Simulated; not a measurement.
# Rh5Sm, r2SCAN: a self-consistent calculation at fixed positions

Program: an electronic-structure code (development build), plane waves with its own PAW datasets. The cell is a known structure type with other elements put in, then strained and with its atoms displaced. It was generated, and needn't be a real material.

## Input

Lengths are in Å, energies in eV and positions fractional. Keys for the starting density, mixing and convergence are left out.

```yaml
crystal:
  lattice:
    - [5.251638, -0.021283, -0.015322]
    - [-2.644251, 4.508679, 0.027698]
    - [-0.012467, 0.018826, 4.233454]
  atoms:
    - { symbol: Rh, position: [0.436872, 0.954988, 0.448654], spin: 1.0 }
    - { symbol: Rh, position: [0.491008, 0.489653, 0.450168], spin: -1.0 }
    - { symbol: Rh, position: [0.959184, 0.461559, 0.471047], spin: 1.0 }
    - { symbol: Rh, position: [0.336624, 0.634239, 0.971119], spin: -1.0 }
    - { symbol: Rh, position: [0.677243, 0.394226, 0.964873], spin: 1.0 }
    - { symbol: Sm, position: [0.001081, 0.00523, 0.996406], spin: -5.0 }
kpoints:
  mp_grid: { grid: [4, 4, 4], shift: [0.5, 0.0, 0.5] }
magnetization:
  spin_polarized: true
scf:
  occupations: { method: fermi_dirac }
hamiltonian:
  pseudopotentials: { kind: paw }
  xc: r2scan
basis:
  ecutwfc: 500
```

## Result

- Free energy: -40335.3827 eV per cell, -6722.5638 eV per atom (its zero depends on the PAW datasets)
- Energy extrapolated to zero smearing: -40335.2563 eV per cell
- Valence electrons: 101
- k-points at the start of the run: 32
- Spin: collinear
- Total spin moment of the cell: about -4.2 μB

Electrons near each atom are the smooth valence density's integral over a sphere (radii in Å: Rh 1.40, Sm 1.40). The spheres may overlap, only waves up to 11 Å⁻¹ are summed, and the values aren't ionic charges. The spin moments are the program's own, from other spheres that don't overlap.

| Atom | Electrons | Spin moment, μB |
|---|---|---|
| Rh 1 | 16.41 | 0.15 |
| Rh 2 | 16.67 | 0.21 |
| Rh 3 | 16.53 | 0.24 |
| Rh 4 | 16.54 | 0.33 |
| Rh 5 | 16.58 | 0.40 |
| Sm 6 | 13.74 | -5.30 |

Long-wave Fourier components of the smooth valence density, as its integral over the cell times exp(-iG·r), in electrons:

| h k l | d, Å | Re | Im |
|---|---|---|---|
| 1 -1 0 | 4.551 | -8.74 | -1.89 |
| 1 0 0 | 4.519 | -14.4 | -2.11 |
| 0 1 0 | 4.498 | -21.9 | 1.05 |
| 0 0 1 | 4.233 | -0.96 | -5.18 |
| 1 -1 -1 | 3.115 | 14.3 | 0.32 |
| 0 1 1 | 3.096 | 4.45 | 0.45 |
| 1 0 -1 | 3.090 | 9.63 | -0.58 |
| 1 0 1 | 3.089 | 6.64 | 4.95 |
| 1 -1 1 | 3.085 | 14.2 | 2.67 |
| 0 1 -1 | 3.069 | 3.81 | 2.57 |
| 2 -1 0 | 2.626 | 15.4 | 1.76 |
| 1 -2 0 | 2.613 | 13.5 | 2.80 |
| 1 1 0 | 2.595 | 18.6 | -11.9 |
| 2 -2 0 | 2.276 | 16.0 | 0.93 |

This state isn't known to be the ground state. An open f shell has many self-consistent states, and a run often ends in a higher one.
